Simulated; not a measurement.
# H2S2Zr2, PBE: a self-consistent calculation at fixed positions

Program: an electronic-structure code (development build), plane waves with its own PAW datasets. The cell is a known structure type with other elements put in, then strained and with its atoms displaced. It was generated, and needn't be a real material.

## Input

Lengths are in Å, energies in eV and positions fractional. Keys for the starting density, mixing and convergence are left out.

```yaml
crystal:
  lattice:
    - [3.331753, -0.012508, 0.00955]
    - [-0.012508, 3.299035, 0.001803]
    - [0.022031, 0.004159, 7.608159]
  atoms:
    - { symbol: H, position: [0.020175, 0.968046, 0.011512] }
    - { symbol: H, position: [0.460508, 0.501411, 0.000873] }
    - { symbol: S, position: [0.489237, 0.009491, 0.586367] }
    - { symbol: S, position: [0.025503, 0.511595, 0.380883] }
    - { symbol: Zr, position: [0.531829, 0.028169, 0.259455] }
    - { symbol: Zr, position: [0.955965, 0.526862, 0.745533] }
kpoints:
  mp_grid: { grid: [5, 6, 3], shift: [0.5, 0.5, 0.5] }
magnetization:
  spin_polarized: false
scf:
  occupations: { method: fermi_dirac }
  lower_state_search: "off"
hamiltonian:
  pseudopotentials: { kind: paw }
  xc: pbe
basis:
  ecutwfc: 420
```

## Result

- Free energy: -10206.9934 eV per cell, -1701.1656 eV per atom (its zero depends on the PAW datasets)
- Energy extrapolated to zero smearing: -10206.9315 eV per cell
- Valence electrons: 38
- k-points at the start of the run: 45
- Spin: not polarised

Electrons near each atom are the smooth valence density's integral over a sphere (radii in Å: H 0.66, S 1.32, Zr 1.40). The spheres may overlap, only waves up to 11 Å⁻¹ are summed, and the values aren't ionic charges.

| Atom | Electrons |
|---|---|
| H 1 | 0.56 |
| H 2 | 0.56 |
| S 3 | 5.65 |
| S 4 | 5.71 |
| Zr 5 | 10.26 |
| Zr 6 | 10.03 |

Long-wave Fourier components of the smooth valence density, as its integral over the cell times exp(-iG·r), in electrons:

| h k l | d, Å | Re | Im |
|---|---|---|---|
| 0 0 1 | 7.608 | -7.42 | -0.93 |
| 0 0 2 | 3.804 | -11.4 | 0.73 |
| 1 0 0 | 3.332 | -0.17 | 2.17 |
| 0 1 0 | 3.299 | 0.00 | 0.14 |
| 1 0 1 | 3.058 | -0.10 | 8.44 |
| 1 0 -1 | 3.045 | 1.23 | -8.25 |
| 0 1 1 | 3.028 | -2.37 | -8.36 |
| 0 1 -1 | 3.025 | 1.31 | 8.69 |
| 0 0 3 | 2.536 | 4.01 | 0.27 |
| 1 0 2 | 2.514 | -0.49 | -0.08 |
| 1 0 -2 | 2.499 | -0.80 | -4.84 |
| 0 1 2 | 2.494 | 0.69 | -2.43 |
| 0 1 -2 | 2.491 | 0.75 | 2.63 |
| 1 -1 0 | 2.353 | -10.0 | -1.81 |

This state isn't known to be the ground state.
